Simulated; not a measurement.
# Cu2As2Fe2, PBE0: a self-consistent calculation at fixed positions

Program: an electronic-structure code (development build), plane waves with its own PAW datasets. The cell is a known structure type with other elements put in, then strained and with its atoms displaced. It was generated, and needn't be a real material.

## Input

Lengths are in Å, energies in eV and positions fractional. Keys for the starting density, mixing and convergence are left out.

```yaml
crystal:
  lattice:
    - [3.75022, 0.027489, -0.039878]
    - [0.027489, 3.688443, -0.020887]
    - [-0.062803, -0.032893, 5.768677]
  atoms:
    - { symbol: Cu, position: [0.040265, 0.999252, 0.981829] }
    - { symbol: Cu, position: [0.502631, 0.522305, 0.007361] }
    - { symbol: As, position: [0.452063, 0.959837, 0.653534] }
    - { symbol: As, position: [0.979445, 0.496269, 0.35781] }
    - { symbol: Fe, position: [0.543925, 0.971096, 0.248193] }
    - { symbol: Fe, position: [0.048006, 0.500194, 0.753488] }
kpoints:
  mp_grid: { grid: [3, 3, 2], shift: [0, 0, 0] }
magnetization:
  spin_polarized: false
scf:
  occupations: { method: fermi_dirac, width: 0.0965 }
hamiltonian:
  pseudopotentials: { kind: paw }
  xc: pbe0
basis:
  ecutwfc: 420
```

## Result

The hybrid ran on the mesh above. Its free energy and density were then corrected to a 5×5×3 mesh, by adding the change that a PBE run showed between the two meshes.

- Free energy: -31915.5467 eV per cell, -5319.2578 eV per atom (its zero depends on the PAW datasets)
- Valence electrons: 100
- k-points at the start of the run: 10
- Spin: not polarised

Electrons near each atom are the smooth valence density's integral over a sphere (radii in Å: Cu 1.40, As 1.40, Fe 1.40). The spheres may overlap, only waves up to 11 Å⁻¹ are summed, and the values aren't ionic charges.

| Atom | Electrons |
|---|---|
| Cu 1 | 19.11 |
| Cu 2 | 19.17 |
| As 3 | 14.23 |
| As 4 | 14.15 |
| Fe 5 | 16.03 |
| Fe 6 | 16.24 |

Long-wave Fourier components of the smooth valence density, as its integral over the cell times exp(-iG·r), in electrons:

| h k l | d, Å | Re | Im |
|---|---|---|---|
| 0 0 1 | 5.767 | 19.5 | 1.75 |
| 1 0 0 | 3.749 | -0.16 | -5.97 |
| 0 1 0 | 3.688 | -0.43 | 7.20 |
| 1 0 -1 | 3.175 | -12.1 | -11.5 |
| 0 1 -1 | 3.123 | 0.81 | 5.64 |
| 1 0 1 | 3.113 | 9.55 | 6.19 |
| 0 1 1 | 3.091 | 0.61 | -3.88 |
| 0 0 2 | 2.884 | 0.30 | 2.54 |
| 1 1 0 | 2.649 | -10.6 | -7.51 |
| 1 -1 0 | 2.610 | -10.8 | 4.62 |
| 1 1 -1 | 2.428 | 33.8 | -3.68 |
| 1 1 1 | 2.386 | 35.1 | 0.05 |
| 1 -1 -1 | 2.384 | 33.5 | -0.63 |
| 1 -1 1 | 2.372 | 36.4 | -0.97 |

This state isn't known to be the ground state.
